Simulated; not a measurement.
# CuSe, PBE +U: a self-consistent calculation at fixed positions

Program: an electronic-structure code (development build), plane waves with its own PAW datasets. The cell is a known structure type with other elements put in, at an estimated volume. It was generated, and needn't be a real material.

## Input

Lengths are in Å, energies in eV and positions fractional. Keys for the starting density, mixing and convergence are left out.

```yaml
crystal:
  lattice:
    - [0.0, 2.67158959, 2.67158959]
    - [2.67158959, 0.0, 2.67158959]
    - [2.67158959, 2.67158959, 0.0]
  atoms:
    - { symbol: Cu, position: [0.0, 0.0, 0.0], spin: 1.0 }
    - { symbol: Se, position: [0.5, 0.5, 0.5] }
kpoints:
  mp_grid: { grid: [6, 6, 6], shift: [0.0, 0.0, 0.0] }
magnetization:
  spin_polarized: true
scf:
  occupations: { method: fermi_dirac, width: 0.0249 }
hamiltonian:
  pseudopotentials: { kind: paw }
  xc: pbe
  hubbard:
    projectors: all-electron-ortho-atomic
    sites: [{ species: Cu, l: d, u_eff: 1.83 }]
basis:
  ecutwfc: 420
```

## Result

- Free energy: -12093.9732 eV per cell, -6046.9866 eV per atom (its zero depends on the PAW datasets)
- Energy extrapolated to zero smearing: -12093.9712 eV per cell
- Valence electrons: 35
- k-points at the start of the run: 16
- Spin: collinear, with every site's spin moment under 0.01 μB

Electrons near each atom are the smooth valence density's integral over a sphere (radii in Å: Cu 1.40, Se 1.40). The spheres may overlap, only waves up to 11 Å⁻¹ are summed, and the values aren't ionic charges.

| Atom | Electrons |
|---|---|
| Cu 1 | 18.32 |
| Se 2 | 14.91 |

Eigenvalues of the Hubbard occupation matrices (spin up; spin down):

- Cu 1 3d: 0.94 0.94 1.00 1.00 1.00; 0.94 0.94 1.00 1.00 1.00

Long-wave Fourier components of the smooth valence density, as the integral over the cell of the density times exp(-iG·r), in electrons:

| h k l | d, Å | Re | Im |
|---|---|---|---|
| 0 0 1 | 3.085 | 3.69 | 0.00 |
| 0 1 0 | 3.085 | 3.69 | 0.00 |
| 1 0 0 | 3.085 | 3.69 | 0.00 |
| 1 1 1 | 3.085 | 3.69 | 0.00 |
| 0 1 1 | 2.672 | 23.7 | 0.00 |
| 1 0 1 | 2.672 | 23.7 | 0.00 |
| 1 1 0 | 2.672 | 23.7 | 0.00 |
| 1 2 1 | 1.889 | 18.2 | 0.00 |
| 2 1 1 | 1.889 | 18.2 | 0.00 |
| 0 1 -1 | 1.889 | 18.2 | 0.00 |
| 1 0 -1 | 1.889 | 18.2 | 0.00 |
| 1 1 2 | 1.889 | 18.2 | 0.00 |
| 1 -1 0 | 1.889 | 18.2 | 0.00 |
| 1 2 2 | 1.611 | 3.24 | 0.00 |

This state isn't known to be the ground state.
